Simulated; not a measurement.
# Nb2MnBa2O9, r2SCAN +U: a self-consistent calculation at fixed positions

Program: an electronic-structure code (development build), plane waves with its own PAW datasets. The cell is a crystal's, with a point defect. It was generated, and needn't be a real material.

## Input

Lengths are in Å, energies in eV and positions fractional. Keys for the starting density, mixing and convergence are left out.

```yaml
crystal:
  lattice:
    - [2.895991, 4.937477, 0.006588]
    - [-2.985735, 4.989297, -0.040435]
    - [0.057792, -0.024017, 6.959135]
  atoms:
    - { symbol: Nb, position: [0.329431, 0.333749, 0.182962] }
    - { symbol: Nb, position: [0.691818, 0.673601, 0.844905] }
    - { symbol: Mn, position: [0.994665, 0.008343, 0.499622] }
    - { symbol: Ba, position: [0.017697, 0.992512, 0.982219] }
    - { symbol: Ba, position: [0.667677, 0.66272, 0.304605] }
    - { symbol: O, position: [0.479657, 0.521133, 0.007769] }
    - { symbol: O, position: [0.992293, 0.497867, 0.983439] }
    - { symbol: O, position: [0.501821, 0.032034, 0.002859] }
    - { symbol: O, position: [0.196968, 0.158438, 0.304007] }
    - { symbol: O, position: [0.665702, 0.189792, 0.320276] }
    - { symbol: O, position: [0.154015, 0.674438, 0.31321] }
    - { symbol: O, position: [0.357337, 0.826314, 0.677635] }
    - { symbol: O, position: [0.829386, 0.830971, 0.67831] }
    - { symbol: O, position: [0.828496, 0.35272, 0.676282] }
kpoints:
  mp_grid: { grid: [4, 4, 3], shift: [0.5, 0.0, 0.0] }
magnetization:
  spin_polarized: false
scf:
  occupations: { method: fermi_dirac, width: 0.0432 }
  lower_state_search: "off"
hamiltonian:
  pseudopotentials: { kind: paw }
  xc: r2scan
  hubbard:
    projectors: all-electron-ortho-atomic
    sites: [{ species: Mn, l: d, u_eff: 3.25 }]
basis:
  ecutwfc: 500
```

## Result

- Free energy: -30085.3469 eV per cell, -2148.9533 eV per atom (its zero depends on the PAW datasets)
- Energy extrapolated to zero smearing: -30085.3156 eV per cell
- Valence electrons: 115
- k-points at the start of the run: 24
- Spin: not polarised

Electrons near each atom are the smooth valence density's integral over a sphere (radii in Å: Nb 1.40, Mn 1.40, Ba 1.40, O 0.95). The spheres may overlap, only waves up to 11 Å⁻¹ are summed, and the values aren't ionic charges.

| Atom | Electrons |
|---|---|
| Nb 1 | 12.36 |
| Nb 2 | 12.17 |
| Mn 3 | 14.11 |
| Ba 4 | 7.41 |
| Ba 5 | 7.41 |
| O 6 | 5.73 |
| O 7 | 5.84 |
| O 8 | 5.77 |
| O 9 | 5.84 |
| O 10 | 5.71 |
| O 11 | 5.72 |
| O 12 | 5.58 |
| O 13 | 5.71 |
| O 14 | 5.61 |

Eigenvalues of the Hubbard occupation matrices (for one spin):

- Mn 3 3d: 0.15 0.20 0.25 0.98 0.99

Long-wave Fourier components of the smooth valence density, as its integral over the cell times exp(-iG·r), in electrons:

| h k l | d, Å | Re | Im |
|---|---|---|---|
| 0 0 1 | 6.958 | 5.27 | -7.62 |
| 0 1 0 | 5.099 | 5.19 | 5.40 |
| 1 0 0 | 5.020 | 6.08 | 5.83 |
| 1 1 0 | 4.963 | 3.36 | -4.82 |
| 0 1 -1 | 4.148 | 1.24 | -3.17 |
| 1 0 1 | 4.092 | -33.8 | 2.38 |
| 0 1 1 | 4.079 | -33.8 | 2.61 |
| 1 1 -1 | 4.053 | -33.8 | 0.89 |
| 1 0 -1 | 4.051 | 2.59 | -6.98 |
| 1 1 1 | 4.028 | -1.34 | 2.40 |
| 0 0 2 | 3.479 | -0.80 | 4.23 |
| 1 -1 0 | 2.940 | 16.1 | -2.32 |
| 1 2 0 | 2.906 | 16.0 | 0.32 |
| 0 1 -2 | 2.898 | 15.8 | -0.01 |

A later search on this cell and these settings reached a state 1.5 meV per atom lower, so the state above isn't the ground state.
